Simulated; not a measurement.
# Mo2O4, LDA +U: a self-consistent calculation at fixed positions

Program: an electronic-structure code (development build), plane waves with its own PAW datasets. The cell is a known structure type with other elements put in, at an estimated volume. It was generated, and needn't be a real material.

## Input

Lengths are in Å, energies in eV and positions fractional. Keys for the starting density, mixing and convergence are left out.

```yaml
crystal:
  lattice:
    - [4.61266073, 0.0, 0.0]
    - [0.0, 4.61266073, 0.0]
    - [0.0, 0.0, 3.03214026]
  atoms:
    - { symbol: Mo, position: [0.0, 0.0, 0.0], spin: 2.0 }
    - { symbol: Mo, position: [0.5, 0.5, 0.5], spin: 2.0 }
    - { symbol: O, position: [0.304, 0.304, 0.0] }
    - { symbol: O, position: [0.696, 0.696, 0.0] }
    - { symbol: O, position: [0.804, 0.196, 0.5] }
    - { symbol: O, position: [0.196, 0.804, 0.5] }
kpoints:
  mp_grid: { grid: [4, 4, 6], shift: [0.0, 0.0, 0.0] }
magnetization:
  spin_polarized: true
scf:
  occupations: { method: gaussian, width: 0.0688 }
hamiltonian:
  pseudopotentials: { kind: paw }
  xc: lda
  hubbard:
    projectors: all-electron-ortho-atomic
    sites: [{ species: Mo, l: d, u_eff: 2.04 }]
basis:
  ecutwfc: 420
```

## Result

- Free energy: -11903.4218 eV per cell, -1983.9036 eV per atom (its zero depends on the PAW datasets)
- Energy extrapolated to zero smearing: -11903.4199 eV per cell
- Valence electrons: 52
- k-points at the start of the run: 24
- Spin: collinear
- Total spin moment of the cell: about 4.0 μB

Electrons near each atom are the smooth valence density's integral over a sphere (radii in Å: Mo 1.40, O 0.95). The spheres may overlap, only waves up to 11 Å⁻¹ are summed, and the values aren't ionic charges. The spin moments are the program's own, from other spheres that don't overlap.

| Atom | Electrons | Spin moment, μB |
|---|---|---|
| Mo 1 | 13.40 | 1.13 |
| Mo 2 | 13.40 | 1.13 |
| O 3 | 5.82 | 0.02 |
| O 4 | 5.82 | 0.02 |
| O 5 | 5.82 | 0.02 |
| O 6 | 5.82 | 0.02 |

Long-wave Fourier components of the smooth valence density, as its integral over the cell times exp(-iG·r), in electrons:

| h k l | d, Å | Re | Im |
|---|---|---|---|
| 1 1 0 | 3.262 | 18.5 | 0.00 |
| 1 -1 0 | 3.262 | 18.5 | 0.00 |
| 0 1 1 | 2.534 | 7.31 | 0.00 |
| 0 1 -1 | 2.534 | 7.31 | 0.00 |
| 1 0 1 | 2.534 | 7.31 | 0.00 |
| 1 0 -1 | 2.534 | 7.31 | 0.00 |
| 1 1 1 | 2.221 | -12.2 | 0.00 |
| 1 1 -1 | 2.221 | -12.2 | 0.00 |
| 1 -1 1 | 2.221 | 12.2 | 0.00 |
| 1 -1 -1 | 2.221 | 12.2 | 0.00 |
| 1 2 0 | 2.063 | 7.52 | 0.00 |
| 1 -2 0 | 2.063 | -7.52 | 0.00 |
| 2 1 0 | 2.063 | 7.52 | 0.00 |
| 2 -1 0 | 2.063 | -7.52 | 0.00 |

This state isn't known to be the ground state.
